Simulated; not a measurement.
# Li4Ga4S8, a composed functional: a self-consistent calculation at fixed positions

Program: an electronic-structure code (development build), plane waves with its own PAW datasets. The cell is strained, with displaced atoms. It was generated, and needn't be a real material.

## Input

Lengths are in Å, energies in eV and positions fractional. Keys for the starting density, mixing and convergence are left out.

```yaml
crystal:
  lattice:
    - [6.454668, 0.014947, 0.146476]
    - [0.018049, 7.867729, -0.087397]
    - [0.140162, -0.069256, 6.282388]
  atoms:
    - { symbol: Li, position: [0.421604, 0.146842, 0.118679] }
    - { symbol: Li, position: [0.552366, 0.856335, 0.639952] }
    - { symbol: Li, position: [0.109026, 0.643335, 0.686476] }
    - { symbol: Li, position: [0.908726, 0.363, 0.140882] }
    - { symbol: Ga, position: [0.085275, 0.121391, 0.604146] }
    - { symbol: Ga, position: [0.924759, 0.863069, 0.138569] }
    - { symbol: Ga, position: [0.418625, 0.642608, 0.135497] }
    - { symbol: Ga, position: [0.599725, 0.348523, 0.576627] }
    - { symbol: S, position: [0.063503, 0.635933, 0.018218] }
    - { symbol: S, position: [0.869357, 0.358552, 0.505282] }
    - { symbol: S, position: [0.383914, 0.142328, 0.497461] }
    - { symbol: S, position: [0.591527, 0.911512, 0.9664] }
    - { symbol: S, position: [0.066642, 0.06905, 0.979516] }
    - { symbol: S, position: [0.917616, 0.899363, 0.438466] }
    - { symbol: S, position: [0.425223, 0.605434, 0.523658] }
    - { symbol: S, position: [0.576042, 0.368834, 0.985058] }
kpoints:
  mp_grid: { grid: [3, 3, 3], shift: [0.0, 0.0, 0.0] }
magnetization:
  spin_polarized: false
scf:
  occupations: { method: fermi_dirac }
  lower_state_search: "off"
hamiltonian:
  pseudopotentials: { kind: paw }
  xc: { exchange: r2scan, correlation: pbe }
basis:
  ecutwfc: 500
```

## Result

- Free energy: -23239.4642 eV per cell, -1452.4665 eV per atom (its zero depends on the PAW datasets)
- Energy extrapolated to zero smearing: -23239.4642 eV per cell
- Valence electrons: 112
- k-points at the start of the run: 14
- Spin: not polarised

Electrons near each atom are the smooth valence density's integral over a sphere (radii in Å: Li 1.40, Ga 1.40, S 1.32). The spheres may overlap, only waves up to 11 Å⁻¹ are summed, and the values aren't ionic charges.

| Atom | Electrons |
|---|---|
| Li 1 | 3.13 |
| Li 2 | 3.10 |
| Li 3 | 3.02 |
| Li 4 | 2.84 |
| Ga 5 | 12.37 |
| Ga 6 | 13.11 |
| Ga 7 | 11.71 |
| Ga 8 | 12.94 |
| S 9 | 5.59 |
| S 10 | 5.98 |
| S 11 | 5.68 |
| S 12 | 5.36 |
| S 13 | 5.53 |
| S 14 | 5.77 |
| S 15 | 5.42 |
| S 16 | 5.36 |

Long-wave Fourier components of the smooth valence density, as the integral over the cell of the density times exp(-iG·r), in electrons:

| h k l | d, Å | Re | Im |
|---|---|---|---|
| 0 1 0 | 7.866 | 4.30 | -0.76 |
| 1 0 0 | 6.450 | 0.30 | 1.56 |
| 0 0 1 | 6.276 | -3.05 | -4.04 |
| 1 1 0 | 5.001 | 25.5 | 1.29 |
| 1 -1 0 | 4.974 | 18.8 | -4.66 |
| 0 1 -1 | 4.960 | -15.6 | 22.0 |
| 0 1 1 | 4.854 | 18.0 | 23.5 |
| 1 0 1 | 4.603 | 3.34 | -2.77 |
| 1 0 -1 | 4.400 | 0.39 | 0.79 |
| 1 -1 1 | 3.995 | 1.85 | 3.85 |
| 1 1 1 | 3.951 | 5.19 | 8.13 |
| 0 2 0 | 3.933 | -4.63 | 0.19 |
| 1 1 -1 | 3.872 | -13.5 | 13.2 |
| 1 -1 -1 | 3.809 | -7.02 | 11.2 |

This state isn't known to be the ground state.
